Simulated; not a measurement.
# Cr2B6Ce, RPBE: a self-consistent calculation at fixed positions

Program: an electronic-structure code (development build), plane waves with its own PAW datasets. The cell is strained, with displaced atoms. It was generated, and needn't be a real material.

## Input

Lengths are in Å, energies in eV and positions fractional. Keys for the starting density, mixing and convergence are left out.

```yaml
crystal:
  lattice:
    - [0.013539, -0.120772, 3.162563]
    - [3.414044, -4.26743, 1.757523]
    - [3.219148, 4.124401, -1.728891]
  atoms:
    - { symbol: Cr, position: [0.168685, 0.832804, 0.144059] }
    - { symbol: Cr, position: [0.861053, 0.140997, 0.853028] }
    - { symbol: B, position: [0.301241, 0.885355, 0.543651] }
    - { symbol: B, position: [0.659678, 0.141147, 0.46045] }
    - { symbol: B, position: [0.672718, 0.536318, 0.877469] }
    - { symbol: B, position: [0.324648, 0.460108, 0.128125] }
    - { symbol: B, position: [0.461864, 0.868616, 0.851829] }
    - { symbol: B, position: [0.50212, 0.130563, 0.131832] }
    - { symbol: Ce, position: [0.983709, 0.516709, 0.504474] }
kpoints:
  mp_grid: { grid: [6, 4, 4], shift: [0.5, 0.0, 0.5] }
magnetization:
  spin_polarized: false
scf:
  occupations: { method: gaussian, width: 0.0349 }
  lower_state_search: "off"
hamiltonian:
  pseudopotentials: { kind: paw }
  xc: rpbe
basis:
  ecutwfc: 420
```

## Result

- Free energy: -14291.9594 eV per cell, -1587.9955 eV per atom (its zero depends on the PAW datasets)
- Energy extrapolated to zero smearing: -14291.9576 eV per cell
- Valence electrons: 58
- k-points at the start of the run: 48
- Spin: not polarised

Electrons near each atom are the smooth valence density's integral over a sphere (radii in Å: Cr 1.40, B 1.15, Ce 1.40). The spheres may overlap, only waves up to 11 Å⁻¹ are summed, and the values aren't ionic charges.

| Atom | Electrons |
|---|---|
| Cr 1 | 14.11 |
| Cr 2 | 14.24 |
| B 3 | 3.16 |
| B 4 | 3.02 |
| B 5 | 2.97 |
| B 6 | 3.04 |
| B 7 | 3.57 |
| B 8 | 3.45 |
| Ce 9 | 9.79 |

Long-wave Fourier components of the smooth valence density, as its integral over the cell times exp(-iG·r), in electrons:

| h k l | d, Å | Re | Im |
|---|---|---|---|
| 0 1 0 | 5.279 | 6.99 | 1.75 |
| 0 0 1 | 5.061 | 7.95 | 0.53 |
| 0 1 -1 | 4.123 | 0.25 | -1.20 |
| 0 1 1 | 3.314 | 19.4 | 1.36 |
| 1 1 -1 | 3.026 | 10.2 | -0.45 |
| 1 0 0 | 2.874 | 9.60 | -1.04 |
| 1 1 0 | 2.856 | 14.2 | -0.35 |
| 1 0 -1 | 2.842 | 13.4 | -2.45 |
| 0 2 0 | 2.639 | -0.96 | -1.69 |
| 0 2 -1 | 2.579 | -16.2 | -2.07 |
| 0 0 2 | 2.531 | 0.17 | -0.37 |
| 0 1 -2 | 2.502 | -16.2 | -0.97 |
| 1 2 -1 | 2.451 | -9.79 | -0.08 |
| 1 1 -2 | 2.398 | -8.52 | -0.06 |

This state isn't known to be the ground state.
